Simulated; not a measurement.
# Ca4Na4Pb2, r2SCAN: a self-consistent calculation at fixed positions

Program: an electronic-structure code (development build), plane waves with its own PAW datasets. The cell is a known structure type with other elements put in, at an estimated volume. It was generated, and needn't be a real material.

## Input

Lengths are in Å, energies in eV and positions fractional. Keys for the starting density, mixing and convergence are left out.

```yaml
crystal:
  lattice:
    - [8.082371, 0.0, 0.0]
    - [0.0, 8.082371, 0.0]
    - [0.0, 0.0, 3.846517]
  atoms:
    - { symbol: Ca, position: [0.1733, 0.6733, 0.5] }
    - { symbol: Ca, position: [0.3267, 0.1733, 0.5] }
    - { symbol: Ca, position: [0.8267, 0.3267, 0.5] }
    - { symbol: Ca, position: [0.6733, 0.8267, 0.5] }
    - { symbol: Na, position: [0.62284, 0.12284, 0.0] }
    - { symbol: Na, position: [0.87716, 0.62284, 0.0] }
    - { symbol: Na, position: [0.37716, 0.87716, 0.0] }
    - { symbol: Na, position: [0.12284, 0.37716, 0.0] }
    - { symbol: Pb, position: [0.0, 0.0, 0.0] }
    - { symbol: Pb, position: [0.5, 0.5, 0.0] }
kpoints:
  mp_grid: { grid: [3, 3, 5], shift: [0.0, 0.0, 0.5] }
magnetization:
  spin_polarized: false
scf:
  occupations: { method: fermi_dirac }
  lower_state_search: "off"
hamiltonian:
  pseudopotentials: { kind: paw }
  xc: r2scan
basis:
  ecutwfc: 500
```

## Result

- Free energy: -37081.4903 eV per cell, -3708.1490 eV per atom (its zero depends on the PAW datasets)
- Energy extrapolated to zero smearing: -37081.3891 eV per cell
- Valence electrons: 104
- k-points at the start of the run: 9
- Spin: not polarised

Electrons near each atom are the smooth valence density's integral over a sphere (radii in Å: Ca 1.40, Na 1.40, Pb 1.40). The spheres may overlap, only waves up to 11 Å⁻¹ are summed, and the values aren't ionic charges.

| Atom | Electrons |
|---|---|
| Ca 1 | 8.44 |
| Ca 2 | 8.44 |
| Ca 3 | 8.44 |
| Ca 4 | 8.44 |
| Na 5 | 8.52 |
| Na 6 | 8.52 |
| Na 7 | 8.52 |
| Na 8 | 8.52 |
| Pb 9 | 12.10 |
| Pb 10 | 12.10 |

Long-wave Fourier components of the smooth valence density, as its integral over the cell times exp(-iG·r), in electrons:

| h k l | d, Å | Re | Im |
|---|---|---|---|
| 1 1 0 | 5.715 | -0.38 | 0.00 |
| 1 -1 0 | 5.715 | -0.38 | 0.00 |
| 0 2 0 | 4.041 | 4.89 | 0.00 |
| 2 0 0 | 4.041 | 4.89 | 0.00 |
| 0 0 1 | 3.846 | 21.2 | 0.00 |
| 1 2 0 | 3.615 | 1.27 | 0.00 |
| 1 -2 0 | 3.615 | -1.27 | 0.00 |
| 2 1 0 | 3.615 | -1.27 | 0.00 |
| 2 -1 0 | 3.615 | 1.27 | 0.00 |
| 1 1 1 | 3.191 | 7.23 | 0.00 |
| 1 1 -1 | 3.191 | 7.23 | 0.00 |
| 1 -1 1 | 3.191 | 7.23 | 0.00 |
| 1 -1 -1 | 3.191 | 7.23 | 0.00 |
| 2 2 0 | 2.857 | 21.1 | 0.00 |

This state isn't known to be the ground state.
